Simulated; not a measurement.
# La2Co2AlC, PBE: a self-consistent calculation at fixed positions

Program: an electronic-structure code (development build), plane waves with its own PAW datasets. The cell matches entry 7713548 of the Crystallography Open Database, at 1.012 times its volume per atom.

## Input

Lengths are in Å, energies in eV and positions fractional. Keys for the starting density, mixing and convergence are left out.

```yaml
crystal:
  lattice:
    - [-2.100751, 3.070769, 4.564405]
    - [4.201502, 0.0, 0.0]
    - [2.100751, 3.070769, -4.564405]
  atoms:
    - { symbol: La, position: [0.18923, 0.68923, 0.81077] }
    - { symbol: La, position: [0.81077, 0.31077, 0.18923] }
    - { symbol: Co, position: [0.29332, 0.0, 0.29332], spin: 3, spin_axis: [0.92046, 0.38458, 0.06963] }
    - { symbol: Co, position: [0.70668, 0.0, 0.70668], spin: 3, spin_axis: [0.82205, -0.31089, -0.47705] }
    - { symbol: Al, position: [0.5, 0.5, 0.5] }
    - { symbol: C, position: [0.0, 0.0, 0.0] }
kpoints:
  mp_grid: { grid: [4, 5, 4], shift: [0.5, 0.0, 0.5] }
magnetization:
  noncollinear: true
  spin_orbit: false
scf:
  occupations: { method: cold, width: 0.071 }
hamiltonian:
  pseudopotentials: { kind: paw }
  xc: pbe
basis:
  ecutwfc: 420
```

## Result

- Free energy: -23543.0189 eV per cell, -3923.8365 eV per atom (its zero depends on the PAW datasets)
- Energy extrapolated to zero smearing: -23543.0181 eV per cell
- Valence electrons: 63
- k-points at the start of the run: 26
- Spin: spinor wavefunctions, with every site's spin moment under 0.01 μB

Electrons near each atom are the smooth valence density's integral over a sphere (radii in Å: La 1.40, Co 1.39, Al 1.40, C 1.06). The spheres may overlap, only waves up to 11 Å⁻¹ are summed, and the values aren't ionic charges.

| Atom | Electrons |
|---|---|
| La 1 | 8.23 |
| La 2 | 8.23 |
| Co 3 | 17.12 |
| Co 4 | 17.12 |
| Al 5 | 2.28 |
| C 6 | 3.92 |

Long-wave Fourier components of the smooth valence density, as its integral over the cell times exp(-iG·r), in electrons:

| h k l | d, Å | Re | Im |
|---|---|---|---|
| 0 0 1 | 5.096 | -1.06 | 0.00 |
| 1 0 0 | 5.096 | -1.06 | 0.00 |
| 1 0 -1 | 4.564 | 24.8 | 0.00 |
| 0 1 0 | 3.817 | 25.7 | 0.00 |
| 1 -1 -1 | 3.817 | 25.7 | 0.00 |
| 0 1 1 | 3.468 | -13.7 | 0.00 |
| 1 -1 0 | 3.468 | -13.7 | 0.00 |
| 1 0 1 | 3.071 | -10.5 | 0.00 |
| 0 1 -1 | 2.761 | 1.00 | 0.00 |
| 1 1 0 | 2.761 | 1.00 | 0.00 |
| 1 -1 -2 | 2.761 | 1.00 | 0.00 |
| 2 -1 -1 | 2.761 | 1.00 | 0.00 |
| 1 0 -2 | 2.727 | -10.7 | 0.00 |
| 2 0 -1 | 2.727 | -10.7 | 0.00 |

This state isn't known to be the ground state.
